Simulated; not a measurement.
# Ag4Br12V4, r2SCAN: a self-consistent calculation at fixed positions

Program: an electronic-structure code (development build), plane waves with its own PAW datasets. The cell is a slab in vacuum. It was generated, and needn't be a real material.

## Input

Lengths are in Å, energies in eV and positions fractional. Keys for the starting density, mixing and convergence are left out.

```yaml
crystal:
  lattice:
    - [7.30271, 0.0, 0.0]
    - [3.304743, 8.714855, 0.0]
    - [0.0, 0.0, 24.31513799]
  atoms:
    - { symbol: Ag, position: [0.171994, 0.652054, 0.43983431] }
    - { symbol: Ag, position: [0.931487, 0.129321, 0.61768511] }
    - { symbol: Ag, position: [0.473041, 0.065687, 0.46801436] }
    - { symbol: Ag, position: [0.209611, 0.545806, 0.64991518] }
    - { symbol: Br, position: [0.963279, 0.058179, 0.47041178] }
    - { symbol: Br, position: [0.712311, 0.548081, 0.65042354] }
    - { symbol: Br, position: [0.301377, 0.916572, 0.35196591] }
    - { symbol: Br, position: [0.054625, 0.395205, 0.53150562] }
    - { symbol: Br, position: [0.087586, 0.33254, 0.38170203] }
    - { symbol: Br, position: [0.838331, 0.805502, 0.55793566] }
    - { symbol: Br, position: [0.676071, 0.653218, 0.43807543] }
    - { symbol: Br, position: [0.42008, 0.134965, 0.61830682] }
    - { symbol: Br, position: [0.591314, 0.31825, 0.38090319] }
    - { symbol: Br, position: [0.341688, 0.804946, 0.55832091] }
    - { symbol: Br, position: [0.792228, 0.9089, 0.34957647] }
    - { symbol: Br, position: [0.549172, 0.393119, 0.53021791] }
    - { symbol: V, position: [0.822495, 0.348777, 0.4497676] }
    - { symbol: V, position: [0.569287, 0.847802, 0.6341854] }
    - { symbol: V, position: [0.94029, 0.12369, 0.36681183] }
    - { symbol: V, position: [0.68684, 0.601294, 0.54330318] }
kpoints:
  mp_grid: { grid: [3, 2, 1], shift: [0.5, 0.0, 0.0] }
magnetization:
  spin_polarized: false
scf:
  occupations: { method: gaussian, width: 0.0152 }
  lower_state_search: "off"
hamiltonian:
  pseudopotentials: { kind: paw }
  xc: r2scan
efield:
  axis: 3
  dipole_correction: true
basis:
  ecutwfc: 500
```

## Result

- Free energy: -75600.9272 eV per cell, -3780.0464 eV per atom (its zero depends on the PAW datasets)
- Energy extrapolated to zero smearing: -75600.9240 eV per cell
- Valence electrons: 212
- k-points at the start of the run: 4
- Spin: not polarised

Electrons near each atom are the smooth valence density's integral over a sphere (radii in Å: Ag 1.40, Br 1.40, V 1.40). The spheres may overlap, only waves up to 11 Å⁻¹ are summed, and the values aren't ionic charges.

| Atom | Electrons |
|---|---|
| Ag 1 | 17.67 |
| Ag 2 | 17.73 |
| Ag 3 | 17.66 |
| Ag 4 | 17.75 |
| Br 5 | 6.10 |
| Br 6 | 6.08 |
| Br 7 | 6.01 |
| Br 8 | 6.07 |
| Br 9 | 6.12 |
| Br 10 | 6.10 |
| Br 11 | 6.08 |
| Br 12 | 6.05 |
| Br 13 | 6.13 |
| Br 14 | 6.09 |
| Br 15 | 6.03 |
| Br 16 | 6.11 |
| V 17 | 11.95 |
| V 18 | 11.75 |
| V 19 | 11.79 |
| V 20 | 11.94 |

Long-wave Fourier components of the smooth valence density, as its integral over the cell times exp(-iG·r), in electrons:

| h k l | d, Å | Re | Im |
|---|---|---|---|
| 0 0 1 | 24.315 | -170 | 10.1 |
| 0 0 2 | 12.158 | 73.1 | -8.98 |
| 0 1 0 | 8.715 | -0.12 | -2.11 |
| 0 1 1 | 8.204 | -9.76 | -11.4 |
| 0 1 -1 | 8.204 | 13.1 | 16.0 |
| 0 0 3 | 8.105 | 15.2 | -5.56 |
| 0 1 2 | 7.083 | 9.89 | 10.8 |
| 0 1 -2 | 7.083 | -21.5 | -13.6 |
| 1 0 0 | 6.828 | 8.13 | 12.1 |
| 1 1 0 | 6.638 | 6.99 | -10.7 |
| 1 0 1 | 6.574 | -1.93 | -20.4 |
| 1 0 -1 | 6.574 | -6.16 | -3.64 |
| 1 1 1 | 6.403 | -4.93 | 1.31 |
| 1 1 -1 | 6.403 | -3.24 | 20.0 |

This state isn't known to be the ground state.
